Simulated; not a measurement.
# Al9N7, PBE: a self-consistent calculation at fixed positions

Program: an electronic-structure code (development build), plane waves with its own PAW datasets. The cell is a crystal's, with a point defect. It was generated, and needn't be a real material.

## Input

Lengths are in Å, energies in eV and positions fractional. Keys for the starting density, mixing and convergence are left out.

```yaml
crystal:
  lattice:
    - [-2.0e-05, 3.917101, 3.930372]
    - [3.952836, 0.002014, 3.928337]
    - [3.958617, 3.920848, -0.003767]
  atoms:
    - { symbol: Al, position: [0.999259, 0.023495, 0.965904] }
    - { symbol: Al, position: [0.006123, 0.992399, 0.494241] }
    - { symbol: Al, position: [0.995004, 0.497275, 0.990716] }
    - { symbol: Al, position: [0.008749, 0.485845, 0.51413] }
    - { symbol: Al, position: [0.491375, 0.019241, 0.991284] }
    - { symbol: Al, position: [0.494124, 0.995598, 0.516582] }
    - { symbol: Al, position: [0.504408, 0.493629, 0.0082] }
    - { symbol: Al, position: [0.491023, 0.494612, 0.50446] }
    - { symbol: "N", position: [0.239066, 0.258275, 0.260371] }
    - { symbol: "N", position: [0.238858, 0.260014, 0.757792] }
    - { symbol: "N", position: [0.258663, 0.731678, 0.265995] }
    - { symbol: Al, position: [0.257529, 0.754277, 0.746775] }
    - { symbol: "N", position: [0.750747, 0.250786, 0.251199] }
    - { symbol: "N", position: [0.754188, 0.251588, 0.736226] }
    - { symbol: "N", position: [0.753986, 0.756302, 0.239076] }
    - { symbol: "N", position: [0.740645, 0.771514, 0.7697] }
kpoints:
  mp_grid: { grid: [4, 4, 4], shift: [0.0, 0.0, 0.0] }
magnetization:
  spin_polarized: false
scf:
  occupations: { method: fermi_dirac }
hamiltonian:
  pseudopotentials: { kind: paw }
  xc: pbe
total_charge: -1
basis:
  ecutwfc: 420
```

## Result

- Free energy: -7505.0531 eV per cell, -469.0658 eV per atom (its zero depends on the PAW datasets)
- Energy extrapolated to zero smearing: -7505.0181 eV per cell
- Valence electrons: 63
- k-points at the start of the run: 36
- Spin: not polarised

Electrons near each atom are the smooth valence density's integral over a sphere (radii in Å: Al 1.40, N 1.02). The spheres may overlap, only waves up to 11 Å⁻¹ are summed, and the values aren't ionic charges.

| Atom | Electrons |
|---|---|
| Al 1 | 4.16 |
| Al 2 | 4.22 |
| Al 3 | 4.33 |
| Al 4 | 4.03 |
| Al 5 | 4.04 |
| Al 6 | 3.98 |
| Al 7 | 4.04 |
| Al 8 | 4.33 |
| N 9 | 5.33 |
| N 10 | 5.49 |
| N 11 | 5.34 |
| Al 12 | 4.80 |
| N 13 | 5.36 |
| N 14 | 5.40 |
| N 15 | 5.22 |
| N 16 | 5.38 |

Long-wave Fourier components of the smooth valence density, as its integral over the cell times exp(-iG·r), in electrons:

| h k l | d, Å | Re | Im |
|---|---|---|---|
| 0 0 1 | 4.549 | -0.15 | -1.68 |
| 1 0 0 | 4.543 | 0.27 | 2.06 |
| 1 1 1 | 4.543 | -1.22 | -2.53 |
| 0 1 0 | 4.540 | -0.28 | -2.79 |
| 0 1 1 | 3.956 | 2.57 | 1.61 |
| 1 1 0 | 3.931 | -2.43 | 0.28 |
| 1 0 1 | 3.918 | -2.40 | 1.29 |
| 1 0 -1 | 2.791 | 2.51 | 0.80 |
| 1 2 1 | 2.786 | 2.59 | -0.38 |
| 1 1 2 | 2.786 | 2.50 | -1.24 |
| 1 -1 0 | 2.782 | 2.64 | 2.23 |
| 0 1 -1 | 2.776 | -2.59 | -0.26 |
| 2 1 1 | 2.775 | -2.73 | -0.34 |
| 0 1 2 | 2.384 | -0.52 | 2.81 |

This state isn't known to be the ground state.
